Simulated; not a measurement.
# Cm2Cl6, PBE: a self-consistent calculation at fixed positions

Program: an electronic-structure code (development build), plane waves with its own PAW datasets. The cell is strained, with displaced atoms. It was generated, and needn't be a real material.

## Input

Lengths are in Å, energies in eV and positions fractional. Keys for the starting density, mixing and convergence are left out.

```yaml
crystal:
  lattice:
    - [3.675499, 6.787076, 0.080857]
    - [-3.72691, 6.816758, 0.025935]
    - [0.031169, 0.034991, 4.112726]
  atoms:
    - { symbol: Cm, position: [0.335605, 0.29651, 0.215287] }
    - { symbol: Cm, position: [0.693281, 0.653601, 0.685853] }
    - { symbol: Cl, position: [0.414752, 0.900834, 0.300336] }
    - { symbol: Cl, position: [0.097187, 0.282326, 0.713216] }
    - { symbol: Cl, position: [0.70754, 0.372, 0.306509] }
    - { symbol: Cl, position: [0.604945, 0.063417, 0.706815] }
    - { symbol: Cl, position: [0.902145, 0.681049, 0.270502] }
    - { symbol: Cl, position: [0.262687, 0.646711, 0.728038] }
kpoints:
  mp_grid: { grid: [3, 3, 5], shift: [0.5, 0.5, 0.5] }
magnetization:
  spin_polarized: false
scf:
  occupations: { method: fermi_dirac }
  lower_state_search: "off"
hamiltonian:
  pseudopotentials: { kind: paw }
  xc: pbe
basis:
  ecutwfc: 420
```

## Result

- Free energy: -38870.6844 eV per cell, -4858.8355 eV per atom (its zero depends on the PAW datasets)
- Energy extrapolated to zero smearing: -38869.9162 eV per cell
- Valence electrons: 78
- k-points at the start of the run: 23
- Spin: not polarised

Electrons near each atom are the smooth valence density's integral over a sphere (radii in Å: Cm 1.40, Cl 1.28). The spheres may overlap, only waves up to 11 Å⁻¹ are summed, and the values aren't ionic charges.

| Atom | Electrons |
|---|---|
| Cm 1 | 15.31 |
| Cm 2 | 15.48 |
| Cl 3 | 6.29 |
| Cl 4 | 6.25 |
| Cl 5 | 6.21 |
| Cl 6 | 6.26 |
| Cl 7 | 6.32 |
| Cl 8 | 6.14 |

Long-wave Fourier components of the smooth valence density, as its integral over the cell times exp(-iG·r), in electrons:

| h k l | d, Å | Re | Im |
|---|---|---|---|
| 1 1 0 | 6.801 | -23.7 | -2.33 |
| 0 1 0 | 6.523 | -14.2 | -0.78 |
| 1 0 0 | 6.480 | -15.2 | 1.59 |
| 0 0 1 | 4.112 | -9.20 | -0.40 |
| 1 2 0 | 3.880 | 11.3 | 4.79 |
| 2 1 0 | 3.853 | 16.0 | -1.28 |
| 1 -1 0 | 3.701 | 10.5 | -5.22 |
| 1 1 1 | 3.545 | 11.1 | 8.20 |
| 1 0 1 | 3.505 | -8.83 | -3.90 |
| 1 1 -1 | 3.494 | -8.20 | 4.57 |
| 0 1 -1 | 3.487 | 14.5 | -4.09 |
| 0 1 1 | 3.470 | -11.4 | -6.14 |
| 1 0 -1 | 3.439 | 11.8 | -9.51 |
| 2 2 0 | 3.401 | -3.07 | -0.24 |

This state isn't known to be the ground state.
